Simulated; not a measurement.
# Fe3N4C6Sc3, a composed functional: a self-consistent calculation at fixed positions

Program: an electronic-structure code (development build), plane waves with its own PAW datasets. The cell is a stack of two films. It was generated, and needn't be a real material.

## Input

Lengths are in Å, energies in eV and positions fractional. Keys for the starting density, mixing and convergence are left out.

```yaml
crystal:
  lattice:
    - [11.181079, -0.014578, 0.001498]
    - [0.484158, 3.25017, -0.006212]
    - [0.000775, -0.011169, 5.792871]
  atoms:
    - { symbol: Fe, position: [0.488912, 0.250356, 0.28684] }
    - { symbol: Fe, position: [0.039492, 0.493741, 0.064709] }
    - { symbol: "N", position: [0.365168, 0.855519, 0.332713] }
    - { symbol: "N", position: [0.876409, 0.578535, 0.289587] }
    - { symbol: "N", position: [0.12939, 0.944243, 0.234632] }
    - { symbol: "N", position: [0.634383, 0.677404, 0.200605] }
    - { symbol: C, position: [0.235696, 0.865854, 0.260831] }
    - { symbol: C, position: [0.766427, 0.627268, 0.212028] }
    - { symbol: Fe, position: [0.92855, 0.813833, 0.661527] }
    - { symbol: Sc, position: [0.785016, 0.316896, 0.86025] }
    - { symbol: Sc, position: [0.326068, 0.063319, 0.633145] }
    - { symbol: Sc, position: [0.543662, 0.431834, 0.679108] }
    - { symbol: C, position: [0.668442, 0.917686, 0.674105] }
    - { symbol: C, position: [0.790206, 0.828203, 0.522348] }
    - { symbol: C, position: [0.195319, 0.67859, 0.623071] }
    - { symbol: C, position: [0.089401, 0.692338, 0.793278] }
kpoints:
  mp_grid: { grid: [2, 6, 3], shift: [0.0, 0.5, 0.5] }
magnetization:
  spin_polarized: false
scf:
  occupations: { method: fermi_dirac }
  lower_state_search: "off"
hamiltonian:
  pseudopotentials: { kind: paw }
  xc: { exchange: r2scan, correlation: pbesol }
basis:
  ecutwfc: 500
```

## Result

- Free energy: -22942.9983 eV per cell, -1433.9374 eV per atom (its zero depends on the PAW datasets)
- Energy extrapolated to zero smearing: -22942.8397 eV per cell
- Valence electrons: 125
- k-points at the start of the run: 18
- Spin: not polarised

Electrons near each atom are the smooth valence density's integral over a sphere (radii in Å: Fe 1.40, N 1.02, C 1.06, Sc 1.40). The spheres may overlap, only waves up to 11 Å⁻¹ are summed, and the values aren't ionic charges.

| Atom | Electrons |
|---|---|
| Fe 1 | 15.47 |
| Fe 2 | 15.74 |
| N 3 | 5.08 |
| N 4 | 5.13 |
| N 5 | 5.36 |
| N 6 | 4.83 |
| C 7 | 4.68 |
| C 8 | 4.60 |
| Fe 9 | 16.35 |
| Sc 10 | 9.81 |
| Sc 11 | 10.20 |
| Sc 12 | 9.93 |
| C 13 | 3.96 |
| C 14 | 3.97 |
| C 15 | 3.83 |
| C 16 | 3.93 |

Long-wave Fourier components of the smooth valence density, as its integral over the cell times exp(-iG·r), in electrons:

| h k l | d, Å | Re | Im |
|---|---|---|---|
| 1 0 0 | 11.061 | 5.72 | 6.86 |
| 0 0 1 | 5.793 | -9.59 | 0.54 |
| 2 0 0 | 5.531 | 16.3 | 6.29 |
| 1 0 1 | 5.133 | 7.04 | 14.3 |
| 1 0 -1 | 5.130 | 26.4 | -7.56 |
| 2 0 1 | 4.002 | -3.69 | -24.7 |
| 2 0 -1 | 3.999 | 11.1 | -7.07 |
| 3 0 0 | 3.687 | -4.93 | -1.09 |
| 0 1 0 | 3.251 | -7.72 | 7.47 |
| 1 1 0 | 3.250 | -8.81 | 14.1 |
| 3 0 1 | 3.112 | -8.41 | -9.66 |
| 3 0 -1 | 3.109 | 20.1 | -27.3 |
| 1 -1 0 | 3.002 | -5.27 | -34.0 |
| 2 1 0 | 3.001 | -15.6 | 4.86 |

This state isn't known to be the ground state.
